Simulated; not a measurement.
# ErS2Rb, PBE: a self-consistent calculation at fixed positions

Program: an electronic-structure code (development build), plane waves with its own PAW datasets. The cell matches entry 4030787 of the Crystallography Open Database, at 1.022 times its volume per atom.

## Input

Lengths are in Å, energies in eV and positions fractional. Keys for the starting density, mixing and convergence are left out.

```yaml
crystal:
  lattice:
    - [4.055559, 0.0, 0.0]
    - [-2.027779, 3.512219, 0.0]
    - [0.0, -2.341476, 7.656474]
  atoms:
    - { symbol: Er, position: [0.5, 1.0, 0.5] }
    - { symbol: S, position: [0.2311, 0.4622, 0.6933] }
    - { symbol: S, position: [0.7689, 0.5378, 0.3067] }
    - { symbol: Rb, position: [0.0, 0.0, 0.0] }
kpoints:
  mp_grid: { grid: [5, 5, 3], shift: [0.0, 0.0, 0.5] }
magnetization:
  spin_polarized: false
scf:
  occupations: { method: fermi_dirac }
  lower_state_search: "off"
hamiltonian:
  pseudopotentials: { kind: paw }
  xc: pbe
basis:
  ecutwfc: 420
```

## Result

- Free energy: -17164.1532 eV per cell, -4291.0383 eV per atom (its zero depends on the PAW datasets)
- Energy extrapolated to zero smearing: -17163.8650 eV per cell
- Valence electrons: 43
- k-points at the start of the run: 24
- Spin: not polarised

Electrons near each atom are the smooth valence density's integral over a sphere (radii in Å: Er 1.40, S 1.32, Rb 1.40). The spheres may overlap, only waves up to 11 Å⁻¹ are summed, and the values aren't ionic charges.

| Atom | Electrons |
|---|---|
| Er 1 | 19.92 |
| S 2 | 5.34 |
| S 3 | 5.34 |
| Rb 4 | 7.49 |

Long-wave Fourier components of the smooth valence density, as its integral over the cell times exp(-iG·r), in electrons:

| h k l | d, Å | Re | Im |
|---|---|---|---|
| 0 0 1 | 7.657 | -16.3 | 0.00 |
| 0 0 2 | 3.828 | 16.2 | 0.00 |
| 1 0 0 | 3.472 | -9.99 | 0.00 |
| 0 1 -1 | 3.472 | -9.99 | 0.00 |
| 1 -1 0 | 3.472 | -9.99 | 0.00 |
| 1 0 -1 | 3.359 | 14.0 | 0.00 |
| 1 -1 1 | 3.359 | 14.0 | 0.00 |
| 0 1 0 | 3.359 | 14.0 | 0.00 |
| 1 0 1 | 2.996 | 23.4 | 0.00 |
| 0 1 -2 | 2.996 | 23.4 | 0.00 |
| 1 -1 -1 | 2.996 | 23.4 | 0.00 |
| 1 0 -2 | 2.790 | -7.44 | 0.00 |
| 1 -1 2 | 2.790 | -7.44 | 0.00 |
| 0 1 1 | 2.790 | -7.44 | 0.00 |

This state isn't known to be the ground state.
